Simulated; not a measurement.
# Li4Mn4O12, PBE +U: a self-consistent calculation at fixed positions

Program: an electronic-structure code (development build), plane waves with its own PAW datasets. The cell is a known structure type with other elements put in, at an estimated volume. It was generated, and needn't be a real material.

## Input

Lengths are in Å, energies in eV and positions fractional. Keys for the starting density, mixing and convergence are left out.

```yaml
crystal:
  lattice:
    - [2.47307867, 4.28349265, 0.0]
    - [-2.47307867, 4.28349265, 0.0]
    - [0.0, -5.71132286, 9.64879853]
  atoms:
    - { symbol: Li, position: [0.357, 0.357, 0.0355] }
    - { symbol: Li, position: [0.357, 0.357, 0.5355] }
    - { symbol: Li, position: [0.643, 0.643, 0.4645] }
    - { symbol: Li, position: [0.643, 0.643, 0.9645] }
    - { symbol: Mn, position: [0.1494, 0.1494, 0.2241] }
    - { symbol: Mn, position: [0.1494, 0.1494, 0.7241] }
    - { symbol: Mn, position: [0.8506, 0.8506, 0.2759] }
    - { symbol: Mn, position: [0.8506, 0.8506, 0.7759] }
    - { symbol: O, position: [0.545, 0.981, 0.3585] }
    - { symbol: O, position: [0.545, 0.981, 0.8585] }
    - { symbol: O, position: [0.191, 0.545, 0.3585] }
    - { symbol: O, position: [0.191, 0.545, 0.8585] }
    - { symbol: O, position: [0.981, 0.191, 0.3585] }
    - { symbol: O, position: [0.981, 0.191, 0.8585] }
    - { symbol: O, position: [0.455, 0.019, 0.1415] }
    - { symbol: O, position: [0.455, 0.019, 0.6415] }
    - { symbol: O, position: [0.809, 0.455, 0.1415] }
    - { symbol: O, position: [0.809, 0.455, 0.6415] }
    - { symbol: O, position: [0.019, 0.809, 0.1415] }
    - { symbol: O, position: [0.019, 0.809, 0.6415] }
kpoints:
  mp_grid: { grid: [5, 5, 2], shift: [0.0, 0.0, 0.0] }
magnetization:
  spin_polarized: true
scf:
  occupations: { method: fermi_dirac }
hamiltonian:
  pseudopotentials: { kind: paw }
  xc: pbe
  hubbard:
    projectors: all-electron-ortho-atomic
    sites: [{ species: Mn, l: d, u: 1.87, j: 0.8 }]
basis:
  ecutwfc: 420
```

## Result

- Free energy: -23222.0312 eV per cell, -1161.1016 eV per atom (its zero depends on the PAW datasets)
- Energy extrapolated to zero smearing: -23221.8840 eV per cell
- Valence electrons: 144
- k-points at the start of the run: 26
- Spin: collinear
- Total spin moment of the cell: about 8.1 μB

Electrons near each atom are the smooth valence density's integral over a sphere (radii in Å: Li 1.40, Mn 1.40, O 0.95). The spheres may overlap, only waves up to 11 Å⁻¹ are summed, and the values aren't ionic charges. The spin moments are the program's own, from other spheres that don't overlap.

| Atom | Electrons | Spin moment, μB |
|---|---|---|
| Li 1 | 2.85 | 0.00 |
| Li 2 | 2.85 | 0.00 |
| Li 3 | 2.85 | 0.00 |
| Li 4 | 2.85 | 0.00 |
| Mn 5 | 16.29 | 1.86 |
| Mn 6 | 16.29 | 1.86 |
| Mn 7 | 16.29 | 1.86 |
| Mn 8 | 16.29 | 1.86 |
| O 9 | 5.66 | -0.06 |
| O 10 | 5.66 | -0.06 |
| O 11 | 5.66 | -0.06 |
| O 12 | 5.66 | -0.06 |
| O 13 | 5.66 | -0.06 |
| O 14 | 5.66 | -0.06 |
| O 15 | 5.66 | -0.06 |
| O 16 | 5.66 | -0.06 |
| O 17 | 5.66 | -0.06 |
| O 18 | 5.66 | -0.06 |
| O 19 | 5.66 | -0.06 |
| O 20 | 5.66 | -0.06 |

Long-wave Fourier components of the smooth valence density, as its integral over the cell times exp(-iG·r), in electrons:

| h k l | d, Å | Re | Im |
|---|---|---|---|
| 0 0 2 | 4.824 | -52.4 | 0.00 |
| 0 1 0 | 4.107 | 30.8 | 0.00 |
| 1 0 0 | 4.107 | 30.8 | 0.00 |
| 1 1 -2 | 4.107 | 30.8 | 0.00 |
| 0 1 -2 | 3.686 | -27.4 | 0.00 |
| 1 1 0 | 3.686 | -27.4 | 0.00 |
| 1 0 -2 | 3.686 | -27.4 | 0.00 |
| 0 1 2 | 2.764 | -30.5 | 0.00 |
| 1 0 2 | 2.764 | -30.5 | 0.00 |
| 1 1 -4 | 2.764 | -30.5 | 0.00 |
| 1 2 -2 | 2.473 | 22.7 | 0.00 |
| 1 -1 0 | 2.473 | 22.7 | 0.00 |
| 2 1 -2 | 2.473 | 22.7 | 0.00 |
| 0 0 4 | 2.412 | -8.85 | 0.00 |

This state isn't known to be the ground state.
